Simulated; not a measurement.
# HoNiBi, a composed functional: a self-consistent calculation at fixed positions

Program: an electronic-structure code (development build), plane waves with its own PAW datasets. The cell is a known structure type with other elements put in, at an estimated volume. It was generated, and needn't be a real material.

## Input

Lengths are in Å, energies in eV and positions fractional. Keys for the starting density, mixing and convergence are left out.

```yaml
crystal:
  lattice:
    - [0.0, 3.197904, 3.197904]
    - [3.197904, 0.0, 3.197904]
    - [3.197904, 3.197904, 0.0]
  atoms:
    - { symbol: Ho, position: [0.5, 0.5, 0.5] }
    - { symbol: Ni, position: [0.25, 0.25, 0.25] }
    - { symbol: Bi, position: [0.0, 0.0, 0.0] }
kpoints:
  mp_grid: { grid: [3, 3, 3], shift: [0, 0, 0] }
magnetization:
  spin_polarized: false
scf:
  occupations: { method: cold, width: 0.0136 }
hamiltonian:
  pseudopotentials: { kind: paw }
  xc:
    exchange: pbe
    correlation: pbe
    exx: { coeff: 0.207, omega: 0.146 }
basis:
  ecutwfc: 420
```

## Result

The hybrid ran on the mesh above. Its free energy and density were then corrected to a 5×5×5 mesh, by adding the change that a PBE run showed between the two meshes.

- Free energy: -29554.6135 eV per cell, -9851.5378 eV per atom (its zero depends on the PAW datasets)
- Valence electrons: 54
- Spin: not polarised

Electrons near each atom are the smooth valence density's integral over a sphere (radii in Å: Ho 1.40, Ni 1.38, Bi 1.40). The spheres may overlap, only waves up to 11 Å⁻¹ are summed, and the values aren't ionic charges.

| Atom | Electrons |
|---|---|
| Ho 1 | 18.92 |
| Ni 2 | 17.80 |
| Bi 3 | 13.07 |

Long-wave Fourier components of the smooth valence density, as its integral over the cell times exp(-iG·r), in electrons:

| h k l | d, Å | Re | Im |
|---|---|---|---|
| 0 0 1 | 3.693 | -5.63 | -15.0 |
| 0 1 0 | 3.693 | -5.63 | -15.0 |
| 1 0 0 | 3.693 | -5.63 | -15.0 |
| 1 1 1 | 3.693 | -5.63 | 15.0 |
| 0 1 1 | 3.198 | 8.41 | 0.00 |
| 1 0 1 | 3.198 | 8.41 | 0.00 |
| 1 1 0 | 3.198 | 8.39 | -0.01 |
| 0 1 -1 | 2.261 | 27.6 | -0.01 |
| 1 0 -1 | 2.261 | 27.6 | -0.01 |
| 1 1 2 | 2.261 | 27.6 | 0.00 |
| 1 2 1 | 2.261 | 27.6 | -0.01 |
| 1 -1 0 | 2.261 | 27.6 | 0.00 |
| 2 1 1 | 2.261 | 27.6 | -0.01 |
| 0 1 2 | 1.928 | -4.90 | 10.1 |

A later search on this cell and these settings reached a state 205 meV per atom lower, so the state above isn't the ground state.
